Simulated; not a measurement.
# Cu2P2O8, r2SCAN +U: a self-consistent calculation at fixed positions

Program: an electronic-structure code (development build), plane waves with its own PAW datasets. The cell is a known structure type with other elements put in, at an estimated volume. It was generated, and needn't be a real material.

## Input

Lengths are in Å, energies in eV and positions fractional. Keys for the starting density, mixing and convergence are left out.

```yaml
crystal:
  lattice:
    - [5.10273976, 0.0, 0.0]
    - [-2.51982964, 4.43115639, 0.0]
    - [0.0, 0.0, 8.33805672]
  atoms:
    - { symbol: Cu, position: [0.3539, 0.6361, 0.0625] }
    - { symbol: Cu, position: [0.6461, 0.3639, 0.5625] }
    - { symbol: P, position: [0.3137, 0.6982, 0.4371] }
    - { symbol: P, position: [0.6863, 0.3018, 0.9371] }
    - { symbol: O, position: [0.3346, 0.6673, 0.2621] }
    - { symbol: O, position: [0.6654, 0.3327, 0.7621] }
    - { symbol: O, position: [0.545, 0.978, 0.9774] }
    - { symbol: O, position: [0.455, 0.022, 0.4774] }
    - { symbol: O, position: [0.007, 0.451, 0.9837] }
    - { symbol: O, position: [0.993, 0.549, 0.4837] }
    - { symbol: O, position: [0.535, 0.441, 0.0247] }
    - { symbol: O, position: [0.465, 0.559, 0.5247] }
kpoints:
  mp_grid: { grid: [4, 4, 2], shift: [0.5, 0.5, 0.5] }
magnetization:
  spin_polarized: false
scf:
  occupations: { method: fermi_dirac }
  lower_state_search: "off"
hamiltonian:
  pseudopotentials: { kind: paw }
  xc: r2scan
  hubbard:
    projectors: all-electron-ortho-atomic
    sites: [{ species: Cu, l: d, u: 3.55, j: 0.58 }]
basis:
  ecutwfc: 500
```

## Result

- Free energy: -19318.8092 eV per cell, -1609.9008 eV per atom (its zero depends on the PAW datasets)
- Energy extrapolated to zero smearing: -19318.5690 eV per cell
- Valence electrons: 96
- k-points at the start of the run: 8
- Spin: not polarised

Electrons near each atom are the smooth valence density's integral over a sphere (radii in Å: Cu 1.40, P 1.39, O 0.95). The spheres may overlap, only waves up to 11 Å⁻¹ are summed, and the values aren't ionic charges.

| Atom | Electrons |
|---|---|
| Cu 1 | 21.45 |
| Cu 2 | 21.45 |
| P 3 | 11.13 |
| P 4 | 11.13 |
| O 5 | 6.07 |
| O 6 | 6.07 |
| O 7 | 6.07 |
| O 8 | 6.07 |
| O 9 | 6.07 |
| O 10 | 6.07 |
| O 11 | 6.07 |
| O 12 | 6.07 |

Eigenvalues of the Hubbard occupation matrices (for one spin):

- Cu 1 3d: 0.84 0.85 0.90 0.98 0.98
- Cu 2 3d: 0.84 0.85 0.90 0.98 0.98

Long-wave Fourier components of the smooth valence density, as its integral over the cell times exp(-iG·r), in electrons:

| h k l | d, Å | Re | Im |
|---|---|---|---|
| 1 0 0 | 4.436 | -37.4 | 0.00 |
| 0 1 0 | 4.431 | -38.0 | 0.00 |
| 1 -1 0 | 4.409 | -26.8 | 0.00 |
| 0 0 2 | 4.169 | 46.2 | -15.6 |
| 1 0 1 | 3.916 | -20.1 | -13.9 |
| 1 0 -1 | 3.916 | 20.1 | -13.9 |
| 0 1 1 | 3.913 | 19.2 | 11.8 |
| 0 1 -1 | 3.913 | -19.2 | 11.8 |
| 1 -1 1 | 3.897 | 20.0 | 27.0 |
| 1 -1 -1 | 3.897 | -20.0 | 27.0 |
| 1 0 2 | 3.038 | -16.6 | 12.9 |
| 1 0 -2 | 3.038 | -16.6 | -12.9 |
| 0 1 2 | 3.036 | -17.5 | 15.3 |
| 0 1 -2 | 3.036 | -17.5 | -15.3 |

This state isn't known to be the ground state.
